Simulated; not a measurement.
# Ho2Fe4, PBE: a self-consistent calculation at fixed positions

Program: an electronic-structure code (development build), plane waves with its own PAW datasets. The cell matches entry 2002984 of the Crystallography Open Database, at 0.997 times its volume per atom.

## Input

Lengths are in Å, energies in eV and positions fractional. Keys for the starting density, mixing and convergence are left out.

```yaml
crystal:
  lattice:
    - [0.0, 3.65041325, 3.65041325]
    - [3.65041325, 0.0, 3.65041325]
    - [3.65041325, 3.65041325, 0.0]
  atoms:
    - { symbol: Ho, position: [0.125, 0.125, 0.125] }
    - { symbol: Ho, position: [0.875, 0.875, 0.875] }
    - { symbol: Fe, position: [0.5, 0.5, 0.5] }
    - { symbol: Fe, position: [0.0, 0.5, 0.5] }
    - { symbol: Fe, position: [0.5, 0.5, 0.0] }
    - { symbol: Fe, position: [0.5, 0.0, 0.5] }
kpoints:
  mp_grid: { grid: [4, 4, 4], shift: [0.0, 0.0, 0.0] }
magnetization:
  spin_polarized: true
scf:
  occupations: { method: fermi_dirac }
hamiltonian:
  pseudopotentials: { kind: paw }
  xc: pbe
basis:
  ecutwfc: 420
```

## Result

- Free energy: -40560.6596 eV per cell, -6760.1099 eV per atom (its zero depends on the PAW datasets)
- Energy extrapolated to zero smearing: -40560.4970 eV per cell
- Valence electrons: 106
- k-points at the start of the run: 36 (the crystal's symmetry wasn't imposed)
- Spin: collinear
- Total spin moment of the cell: about -0.7 μB

Electrons near each atom are the smooth valence density's integral over a sphere (radii in Å: Ho 1.40, Fe 1.40). The spheres may overlap, only waves up to 11 Å⁻¹ are summed, and the values aren't ionic charges. The spin moments are the program's own, from other spheres that don't overlap.

| Atom | Electrons | Spin moment, μB |
|---|---|---|
| Ho 1 | 19.03 | -4.01 |
| Ho 2 | 19.03 | -4.01 |
| Fe 3 | 15.71 | 2.02 |
| Fe 4 | 15.71 | 2.02 |
| Fe 5 | 15.71 | 2.00 |
| Fe 6 | 15.71 | 2.00 |

Long-wave Fourier components of the smooth valence density, as its integral over the cell times exp(-iG·r), in electrons:

| h k l | d, Å | Re | Im |
|---|---|---|---|
| 0 1 0 | 4.215 | -3.64 | 0.00 |
| 1 0 0 | 4.215 | -3.64 | 0.00 |
| 0 0 1 | 4.215 | -3.64 | 0.00 |
| 1 1 1 | 4.215 | 3.64 | 0.00 |
| 1 2 1 | 2.581 | -24.0 | 0.00 |
| 1 -1 0 | 2.581 | 24.0 | 0.00 |
| 2 1 1 | 2.581 | -24.0 | 0.00 |
| 0 1 -1 | 2.581 | 24.0 | 0.00 |
| 1 0 -1 | 2.581 | 24.0 | 0.00 |
| 1 1 2 | 2.581 | -24.0 | 0.00 |
| 0 2 1 | 2.201 | -32.9 | 0.00 |
| 1 2 0 | 2.201 | -32.9 | 0.00 |
| 1 -1 1 | 2.201 | 32.9 | 0.00 |
| 1 -1 -1 | 2.201 | 32.9 | 0.00 |

This state isn't known to be the ground state. An open f shell has many self-consistent states, and a run often ends in a higher one.
